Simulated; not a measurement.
# H4Ti2Fe2, PBE with spin-orbit coupling: a self-consistent calculation at fixed positions

Program: an electronic-structure code (development build), plane waves with its own PAW datasets. The cell matches entry 1525207 of the Crystallography Open Database, at 0.962 times its volume per atom.

## Input

Lengths are in Å, energies in eV and positions fractional. Keys for the starting density, mixing and convergence are left out.

```yaml
crystal:
  lattice:
    - [4.64798817, 0.0, 0.0]
    - [-0.56914161, 4.60207102, 0.0]
    - [0.0, 0.0, 2.79886289]
  atoms:
    - { symbol: H, position: [0.0, 0.0, 0.0] }
    - { symbol: Ti, position: [0.274, 0.231, 0.5], spin: 1, spin_axis: [0.0, 0.0, 1.0] }
    - { symbol: Ti, position: [0.726, 0.769, 0.5], spin: -1, spin_axis: [0.0, 0.0, 1.0] }
    - { symbol: H, position: [0.5, 0.0, 0.0] }
    - { symbol: H, position: [0.0, 0.5, 0.5] }
    - { symbol: H, position: [0.5, 0.5, 0.0] }
    - { symbol: Fe, position: [0.2, 0.736, 0.0], spin: 4, spin_axis: [0.0, 0.0, 1.0] }
    - { symbol: Fe, position: [0.8, 0.264, 0.0], spin: -4, spin_axis: [0.0, 0.0, 1.0] }
kpoints:
  mp_grid: { grid: [4, 4, 6], shift: [0.5, 0.5, 0.5] }
magnetization:
  noncollinear: true
  spin_orbit: true
scf:
  occupations: { method: fermi_dirac, width: 0.0321 }
hamiltonian:
  pseudopotentials: { kind: paw_fr }
  xc: pbe
basis:
  ecutwfc: 420
```

## Result

- Free energy: -14026.3218 eV per cell, -1753.2902 eV per atom (its zero depends on the PAW datasets)
- Energy extrapolated to zero smearing: -14026.3098 eV per cell
- Valence electrons: 60
- k-points at the start of the run: 48
- Spin: spinor wavefunctions
- Total spin moment of the cell: about (0.0, 0.0, 0.0) μB

Electrons near each atom are the smooth valence density's integral over a sphere (radii in Å: H 0.66, Ti 1.40, Fe 1.40). The spheres may overlap, only waves up to 11 Å⁻¹ are summed, and the values aren't ionic charges. The spin moments are the program's own, under a smooth weight round each atom that overlaps its neighbours', so an atom can show some of a neighbour's spin and they needn't add up to the total.

| Atom | Electrons | Spin moment (x, y, z), μB |
|---|---|---|
| H 1 | 0.79 | 0.00, 0.00, 0.00 |
| Ti 2 | 11.25 | 0.00, 0.00, -0.03 |
| Ti 3 | 11.25 | 0.00, 0.00, 0.03 |
| H 4 | 0.74 | 0.00, 0.00, 0.00 |
| H 5 | 0.71 | 0.00, 0.00, 0.00 |
| H 6 | 0.71 | 0.00, 0.00, 0.00 |
| Fe 7 | 16.25 | 0.00, 0.00, 0.90 |
| Fe 8 | 16.25 | 0.00, 0.00, -0.90 |

Long-wave Fourier components of the smooth valence density, as its integral over the cell times exp(-iG·r), in electrons:

| h k l | d, Å | Re | Im |
|---|---|---|---|
| 1 0 0 | 4.613 | 5.67 | 0.00 |
| 0 1 0 | 4.602 | -0.14 | 0.00 |
| 1 -1 0 | 3.478 | -8.48 | 0.00 |
| 1 1 0 | 3.075 | 6.56 | 0.00 |
| 0 0 1 | 2.799 | 9.42 | 0.00 |
| 1 0 1 | 2.393 | 6.82 | 0.00 |
| 1 0 -1 | 2.393 | 6.82 | 0.00 |
| 0 1 1 | 2.391 | -2.09 | 0.00 |
| 0 1 -1 | 2.391 | -2.09 | 0.00 |
| 2 0 0 | 2.306 | -24.4 | 0.00 |
| 0 2 0 | 2.301 | -27.8 | 0.00 |
| 1 -1 1 | 2.181 | -27.0 | 0.00 |
| 1 -1 -1 | 2.181 | -27.0 | 0.00 |
| 2 -1 0 | 2.171 | -13.6 | 0.00 |

This state isn't known to be the ground state.
